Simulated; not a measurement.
# Cu2S4, r2SCAN +U: a self-consistent calculation at fixed positions

Program: an electronic-structure code (development build), plane waves with its own PAW datasets. The cell is a known structure type with other elements put in, at an estimated volume. It was generated, and needn't be a real material.

## Input

Lengths are in Å, energies in eV and positions fractional. Keys for the starting density, mixing and convergence are left out.

```yaml
crystal:
  lattice:
    - [3.00848143, 3.00848143, 6.01696285]
    - [-3.00848143, 3.00848143, 0.0]
    - [3.00848143, 3.00848143, 0.0]
  atoms:
    - { symbol: Cu, position: [0.0, 0.0, 0.0] }
    - { symbol: Cu, position: [0.5, 0.5, 0.0] }
    - { symbol: S, position: [0.25, 0.0, 0.25] }
    - { symbol: S, position: [0.75, 0.5, 0.25] }
    - { symbol: S, position: [0.25, 0.5, 0.75] }
    - { symbol: S, position: [0.75, 0.0, 0.75] }
kpoints:
  mp_grid: { grid: [3, 4, 5], shift: [0.5, 0.0, 0.0] }
magnetization:
  spin_polarized: true
scf:
  occupations: { method: fermi_dirac }
hamiltonian:
  pseudopotentials: { kind: paw }
  xc: r2scan
  hubbard:
    projectors: all-electron-ortho-atomic
    sites: [{ species: Cu, l: d, u_eff: 4.69 }]
basis:
  ecutwfc: 500
```

## Result

- Free energy: -16881.5935 eV per cell, -2813.5989 eV per atom (its zero depends on the PAW datasets)
- Energy extrapolated to zero smearing: -16881.5182 eV per cell
- Valence electrons: 62
- k-points at the start of the run: 24
- Spin: collinear, with every site's spin moment under 0.01 μB

Electrons near each atom are the smooth valence density's integral over a sphere (radii in Å: Cu 1.40, S 1.32). The spheres may overlap, only waves up to 11 Å⁻¹ are summed, and the values aren't ionic charges.

| Atom | Electrons |
|---|---|
| Cu 1 | 18.42 |
| Cu 2 | 18.42 |
| S 3 | 5.03 |
| S 4 | 5.03 |
| S 5 | 5.03 |
| S 6 | 5.03 |

Long-wave Fourier components of the smooth valence density, as the integral over the cell of the density times exp(-iG·r), in electrons:

| h k l | d, Å | Re | Im |
|---|---|---|---|
| 0 0 1 | 3.474 | 30.9 | 0.00 |
| 1 1 0 | 3.474 | 30.9 | 0.00 |
| 1 -1 0 | 3.474 | 30.9 | 0.00 |
| 2 0 1 | 3.474 | 30.9 | 0.00 |
| 1 1 1 | 3.009 | 19.1 | 0.00 |
| 1 -1 1 | 3.009 | 19.1 | 0.00 |
| 2 0 0 | 3.009 | 19.0 | 0.00 |
| 0 2 0 | 2.127 | 28.0 | 0.00 |
| 2 0 2 | 2.127 | 28.0 | 0.00 |
| 1 1 -1 | 2.127 | 28.0 | 0.00 |
| 1 -1 -1 | 2.127 | 28.0 | 0.00 |
| 3 1 1 | 2.127 | 28.0 | 0.00 |
| 3 -1 1 | 2.127 | 28.0 | 0.00 |
| 0 2 1 | 1.814 | 21.1 | 0.00 |

This state isn't known to be the ground state.
